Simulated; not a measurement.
# AsLa, a composed functional +U: a self-consistent calculation at fixed positions

Program: an electronic-structure code (development build), plane waves with its own PAW datasets. The cell is a known structure type with other elements put in, then strained and with its atoms displaced. It was generated, and needn't be a real material.

## Input

Lengths are in Å, energies in eV and positions fractional. Keys for the starting density, mixing and convergence are left out.

```yaml
crystal:
  lattice:
    - [0.028179, 3.142649, 3.065193]
    - [3.132621, -0.033989, 3.127361]
    - [3.060649, 3.132845, 0.037983]
  atoms:
    - { symbol: As, position: [0.552998, 0.492677, 0.499756] }
    - { symbol: La, position: [0.032806, 0.021439, 0.011639] }
kpoints:
  mp_grid: { grid: [5, 5, 5], shift: [0.5, 0.5, 0.5] }
magnetization:
  spin_polarized: false
scf:
  occupations: { method: fermi_dirac, width: 0.1132 }
  lower_state_search: "off"
hamiltonian:
  pseudopotentials: { kind: paw }
  xc: { exchange: { b88: 0.37, pbe: 0.63 }, correlation: pbesol }
  hubbard:
    projectors: all-electron-ortho-atomic
    sites: [{ species: La, l: f, u_eff: 6.25 }]
basis:
  ecutwfc: 420
```

## Result

- Free energy: -11139.0463 eV per cell, -5569.5231 eV per atom (its zero depends on the PAW datasets)
- Energy extrapolated to zero smearing: -11139.0413 eV per cell
- Valence electrons: 26
- k-points at the start of the run: 63
- Spin: not polarised

Electrons near each atom are the smooth valence density's integral over a sphere (radii in Å: As 1.40, La 1.40). The spheres may overlap, only waves up to 11 Å⁻¹ are summed, and the values aren't ionic charges.

| Atom | Electrons |
|---|---|
| As 1 | 14.18 |
| La 2 | 8.15 |

Eigenvalues of the Hubbard occupation matrices (for one spin):

- La 2 4f: 0.00 0.00 0.00 0.00 0.01 0.01 0.01

Long-wave Fourier components of the smooth valence density, as its integral over the cell times exp(-iG·r), in electrons:

| h k l | d, Å | Re | Im |
|---|---|---|---|
| 0 1 0 | 3.650 | -6.16 | -1.24 |
| 1 1 1 | 3.598 | -6.11 | 1.09 |
| 1 0 0 | 3.552 | -5.62 | 2.63 |
| 0 0 1 | 3.537 | -6.14 | -0.39 |
| 1 0 1 | 3.154 | 14.1 | -4.60 |
| 0 1 1 | 3.081 | 14.3 | -0.34 |
| 1 1 0 | 3.076 | 13.8 | -4.29 |
| 1 -1 0 | 2.220 | 9.32 | -3.06 |
| 1 2 1 | 2.213 | 9.32 | -2.90 |
| 0 1 -1 | 2.211 | 9.83 | 0.23 |
| 2 1 1 | 2.194 | 7.94 | -5.65 |
| 1 1 2 | 2.189 | 9.17 | -3.08 |
| 1 0 -1 | 2.142 | 8.96 | -2.73 |
| 1 -1 1 | 1.911 | -5.08 | 2.32 |

This state isn't known to be the ground state.
